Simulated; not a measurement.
# F6KYCs2, PBEsol: a self-consistent calculation at fixed positions

Program: an electronic-structure code (development build), plane waves with its own PAW datasets. The cell is disordered. It was generated, and needn't be a real material.

## Input

Lengths are in Å, energies in eV and positions fractional. Keys for the starting density, mixing and convergence are left out.

```yaml
crystal:
  lattice:
    - [5.871322, 0.252071, -0.412595]
    - [-0.320019, 6.868285, -0.624992]
    - [-1.466983, -1.272885, 6.046472]
  atoms:
    - { symbol: F, position: [0.413285, 0.171498, 0.491956] }
    - { symbol: F, position: [0.544932, 0.570387, 0.739639] }
    - { symbol: F, position: [0.137684, 0.650647, 0.507263] }
    - { symbol: F, position: [0.40569, 0.307663, 0.809542] }
    - { symbol: F, position: [0.809377, 0.252473, 0.234489] }
    - { symbol: F, position: [0.987132, 0.647388, 0.702003] }
    - { symbol: K, position: [0.590999, 0.60933, 0.352562] }
    - { symbol: "Y", position: [0.416543, 0.940952, 0.823691] }
    - { symbol: Cs, position: [0.907978, 0.263533, 0.780325] }
    - { symbol: Cs, position: [0.030248, 0.875097, 0.170625] }
kpoints:
  mp_grid: { grid: [3, 3, 3], shift: [0.5, 0.0, 0.0] }
magnetization:
  spin_polarized: false
scf:
  occupations: { method: fermi_dirac }
  lower_state_search: "off"
hamiltonian:
  pseudopotentials: { kind: paw }
  xc: pbesol
basis:
  ecutwfc: 420
```

## Result

- Free energy: -21286.7223 eV per cell, -2128.6722 eV per atom (its zero depends on the PAW datasets)
- Energy extrapolated to zero smearing: -21286.6711 eV per cell
- Valence electrons: 80
- k-points at the start of the run: 14
- Spin: not polarised

Electrons near each atom are the smooth valence density's integral over a sphere (radii in Å: F 0.96, K 1.40, Y 1.40, Cs 1.40). The spheres may overlap, only waves up to 11 Å⁻¹ are summed, and the values aren't ionic charges.

| Atom | Electrons |
|---|---|
| F 1 | 6.58 |
| F 2 | 6.59 |
| F 3 | 6.61 |
| F 4 | 6.60 |
| F 5 | 6.60 |
| F 6 | 6.63 |
| K 7 | 7.82 |
| Y 8 | 8.51 |
| Cs 9 | 6.67 |
| Cs 10 | 6.70 |

Long-wave Fourier components of the smooth valence density, as its integral over the cell times exp(-iG·r), in electrons:

| h k l | d, Å | Re | Im |
|---|---|---|---|
| 0 1 0 | 6.612 | -7.14 | 0.44 |
| 0 0 1 | 5.791 | -9.25 | 14.8 |
| 1 0 0 | 5.588 | -6.03 | -1.54 |
| 0 1 -1 | 5.153 | 8.67 | 0.81 |
| 1 0 -1 | 4.865 | -7.30 | 12.1 |
| 1 -1 0 | 4.468 | -4.75 | -13.4 |
| 1 1 -1 | 4.268 | 6.05 | 6.42 |
| 1 1 0 | 4.092 | 5.01 | 0.67 |
| 0 1 1 | 3.843 | 7.49 | -9.91 |
| 1 -1 -1 | 3.643 | -2.04 | 6.69 |
| 1 0 1 | 3.504 | 10.4 | -3.73 |
| 1 -1 1 | 3.441 | 6.32 | 3.64 |
| 0 2 -1 | 3.311 | 2.33 | 17.2 |
| 0 2 0 | 3.306 | -11.7 | -13.9 |

This state isn't known to be the ground state.
